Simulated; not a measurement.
# B2Ru3Er, PBE: a self-consistent calculation at fixed positions

Program: an electronic-structure code (development build), plane waves with its own PAW datasets. The cell is strained, with displaced atoms. It was generated, and needn't be a real material.

## Input

Lengths are in Å, energies in eV and positions fractional. Keys for the starting density, mixing and convergence are left out.

```yaml
crystal:
  lattice:
    - [2.728685, 4.843665, 0.086189]
    - [-2.739812, 4.850089, -0.021481]
    - [0.059418, 0.020617, 2.938247]
  atoms:
    - { symbol: B, position: [0.345735, 0.341443, 0.068567] }
    - { symbol: B, position: [0.706882, 0.635681, 0.937841] }
    - { symbol: Ru, position: [0.516581, 0.514326, 0.591681] }
    - { symbol: Ru, position: [0.516965, 0.011619, 0.439566] }
    - { symbol: Ru, position: [0.023055, 0.494451, 0.510476] }
    - { symbol: Er, position: [0.00387, 0.975293, 0.969364] }
kpoints:
  mp_grid: { grid: [4, 4, 6], shift: [0.5, 0.5, 0.5] }
magnetization:
  spin_polarized: false
scf:
  occupations: { method: fermi_dirac }
  lower_state_search: "off"
hamiltonian:
  pseudopotentials: { kind: paw }
  xc: pbe
basis:
  ecutwfc: 420
```

## Result

- Free energy: -30034.6528 eV per cell, -5005.7755 eV per atom (its zero depends on the PAW datasets)
- Energy extrapolated to zero smearing: -30034.3427 eV per cell
- Valence electrons: 76
- k-points at the start of the run: 48
- Spin: not polarised

Electrons near each atom are the smooth valence density's integral over a sphere (radii in Å: B 1.15, Ru 1.40, Er 1.40). The spheres may overlap, only waves up to 11 Å⁻¹ are summed, and the values aren't ionic charges.

| Atom | Electrons |
|---|---|
| B 1 | 3.44 |
| B 2 | 3.58 |
| Ru 3 | 15.66 |
| Ru 4 | 15.50 |
| Ru 5 | 15.75 |
| Er 6 | 20.15 |

Long-wave Fourier components of the smooth valence density, as its integral over the cell times exp(-iG·r), in electrons:

| h k l | d, Å | Re | Im |
|---|---|---|---|
| 1 1 0 | 4.846 | 3.08 | 3.85 |
| 0 1 0 | 4.766 | 2.40 | 2.39 |
| 1 0 0 | 4.755 | 3.42 | 0.73 |
| 0 0 1 | 2.936 | -9.60 | 5.01 |
| 1 2 0 | 2.785 | 7.18 | 8.05 |
| 2 1 0 | 2.778 | 7.30 | 3.28 |
| 1 -1 0 | 2.733 | 6.85 | -1.27 |
| 1 0 1 | 2.546 | 17.3 | 1.23 |
| 0 1 -1 | 2.532 | 20.3 | 7.66 |
| 1 1 1 | 2.527 | 22.2 | 9.94 |
| 1 1 -1 | 2.496 | 18.3 | -8.26 |
| 0 1 1 | 2.469 | 16.6 | -3.32 |
| 1 0 -1 | 2.453 | 18.3 | -2.18 |
| 2 2 0 | 2.423 | 32.5 | -3.92 |

This state isn't known to be the ground state.
